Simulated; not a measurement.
# F12Cd2Pt2, PBEsol: a self-consistent calculation at fixed positions

Program: an electronic-structure code (development build), plane waves with its own PAW datasets. The cell is a known structure type with other elements put in, at an estimated volume. It was generated, and needn't be a real material.

## Input

Lengths are in Å, energies in eV and positions fractional. Keys for the starting density, mixing and convergence are left out.

```yaml
crystal:
  lattice:
    - [2.569397, 4.543425, 0.0]
    - [-5.229686, 0.0, 0.0]
    - [-2.498475, -1.458812, 9.743602]
  atoms:
    - { symbol: F, position: [0.3632, 0.2519, 0.1264] }
    - { symbol: F, position: [0.6368, 0.7481, 0.8736] }
    - { symbol: Cd, position: [0.0, 0.0, 0.0] }
    - { symbol: Cd, position: [0.5, 0.5, 0.5] }
    - { symbol: F, position: [0.7091, 0.9583, 0.1262] }
    - { symbol: F, position: [0.2909, 0.0417, 0.8738] }
    - { symbol: F, position: [0.4627, 0.8554, 0.3741] }
    - { symbol: F, position: [0.5373, 0.1446, 0.6259] }
    - { symbol: F, position: [0.999, 0.5848, 0.1287] }
    - { symbol: F, position: [0.001, 0.4152, 0.8713] }
    - { symbol: F, position: [0.0893, 0.196, 0.3709] }
    - { symbol: F, position: [0.9107, 0.804, 0.6291] }
    - { symbol: F, position: [0.7561, 0.4943, 0.3735] }
    - { symbol: F, position: [0.2439, 0.5057, 0.6265] }
    - { symbol: Pt, position: [0.7305, 0.2236, 0.25] }
    - { symbol: Pt, position: [0.2695, 0.7764, 0.75] }
kpoints:
  mp_grid: { grid: [4, 4, 2], shift: [0.5, 0.0, 0.5] }
magnetization:
  spin_polarized: false
scf:
  occupations: { method: fermi_dirac }
  lower_state_search: "off"
hamiltonian:
  pseudopotentials: { kind: paw }
  xc: pbesol
basis:
  ecutwfc: 420
```

## Result

- Free energy: -50732.5446 eV per cell, -3170.7840 eV per atom (its zero depends on the PAW datasets)
- Energy extrapolated to zero smearing: -50732.5442 eV per cell
- Valence electrons: 160
- k-points at the start of the run: 16
- Spin: not polarised

Electrons near each atom are the smooth valence density's integral over a sphere (radii in Å: F 0.96, Cd 1.40, Pt 1.40). The spheres may overlap, only waves up to 11 Å⁻¹ are summed, and the values aren't ionic charges.

| Atom | Electrons |
|---|---|
| F 1 | 6.67 |
| F 2 | 6.67 |
| Cd 3 | 18.92 |
| Cd 4 | 18.94 |
| F 5 | 6.66 |
| F 6 | 6.66 |
| F 7 | 6.67 |
| F 8 | 6.67 |
| F 9 | 6.64 |
| F 10 | 6.64 |
| F 11 | 6.64 |
| F 12 | 6.64 |
| F 13 | 6.66 |
| F 14 | 6.66 |
| Pt 15 | 16.89 |
| Pt 16 | 16.89 |

Long-wave Fourier components of the smooth valence density, as the integral over the cell of the density times exp(-iG·r), in electrons:

| h k l | d, Å | Re | Im |
|---|---|---|---|
| 0 0 2 | 4.872 | 2.80 | 0.00 |
| 0 1 0 | 4.502 | 5.02 | 0.00 |
| 1 0 0 | 4.493 | -3.26 | 0.00 |
| 1 -1 -1 | 4.452 | -1.88 | 0.00 |
| 0 1 1 | 4.338 | 3.01 | 0.00 |
| 1 0 -1 | 4.332 | 2.98 | 0.00 |
| 1 -1 0 | 4.326 | 3.15 | 0.00 |
| 0 1 -1 | 3.875 | 60.7 | 0.00 |
| 1 0 1 | 3.868 | 61.1 | 0.00 |
| 1 -1 -2 | 3.819 | 60.3 | 0.00 |
| 1 -1 1 | 3.593 | 1.92 | 0.00 |
| 0 1 2 | 3.581 | -4.27 | 0.00 |
| 1 0 -2 | 3.578 | 2.41 | 0.00 |
| 0 0 3 | 3.248 | 0.03 | 0.00 |

This state isn't known to be the ground state.
